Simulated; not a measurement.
# TaH2, PBE: a self-consistent calculation at fixed positions

Program: an electronic-structure code (development build), plane waves with its own PAW datasets. The cell is a known structure type with other elements put in, then strained and with its atoms displaced. It was generated, and needn't be a real material.

## Input

Lengths are in Å, energies in eV and positions fractional. Keys for the starting density, mixing and convergence are left out.

```yaml
crystal:
  lattice:
    - [0.000652, 2.233287, 2.231726]
    - [2.238908, 0.000874, 2.231504]
    - [2.243752, 2.237908, -0.003969]
  atoms:
    - { symbol: Ta, position: [0.029613, 0.004091, 0.960414] }
    - { symbol: H, position: [0.228379, 0.21074, 0.306622] }
    - { symbol: H, position: [0.685711, 0.788619, 0.767239] }
kpoints:
  mp_grid: { grid: [7, 7, 7], shift: [0.5, 0.0, 0.0] }
magnetization:
  spin_polarized: false
scf:
  occupations: { method: fermi_dirac }
  lower_state_search: "off"
hamiltonian:
  pseudopotentials: { kind: paw }
  xc: pbe
basis:
  ecutwfc: 420
```

## Result

- Free energy: -9963.7966 eV per cell, -3321.2655 eV per atom (its zero depends on the PAW datasets)
- Energy extrapolated to zero smearing: -9963.7807 eV per cell
- Valence electrons: 15
- k-points at the start of the run: 172
- Spin: not polarised

Electrons near each atom are the smooth valence density's integral over a sphere (radii in Å: Ta 1.40, H 0.66). The spheres may overlap, only waves up to 11 Å⁻¹ are summed, and the values aren't ionic charges.

| Atom | Electrons |
|---|---|
| Ta 1 | 11.60 |
| H 2 | 0.81 |
| H 3 | 0.81 |

Long-wave Fourier components of the smooth valence density, as its integral over the cell times exp(-iG·r), in electrons:

| h k l | d, Å | Re | Im |
|---|---|---|---|
| 0 0 1 | 2.588 | 5.07 | 1.40 |
| 1 1 1 | 2.582 | 5.40 | 0.20 |
| 1 0 0 | 2.581 | 5.10 | -1.07 |
| 0 1 0 | 2.580 | 5.68 | -0.14 |
| 0 1 1 | 2.241 | 3.21 | 1.21 |
| 1 0 1 | 2.235 | 3.29 | 0.23 |
| 1 1 0 | 2.234 | 3.21 | -1.20 |
| 1 1 2 | 1.585 | 2.45 | 0.39 |
| 1 0 -1 | 1.583 | 2.29 | -0.44 |
| 0 1 -1 | 1.581 | 2.40 | -0.35 |
| 1 -1 0 | 1.581 | 2.44 | -0.12 |
| 1 2 1 | 1.581 | 2.53 | 0.05 |
| 2 1 1 | 1.579 | 2.46 | -0.06 |
| 0 1 2 | 1.352 | 0.88 | 0.42 |

This state isn't known to be the ground state.
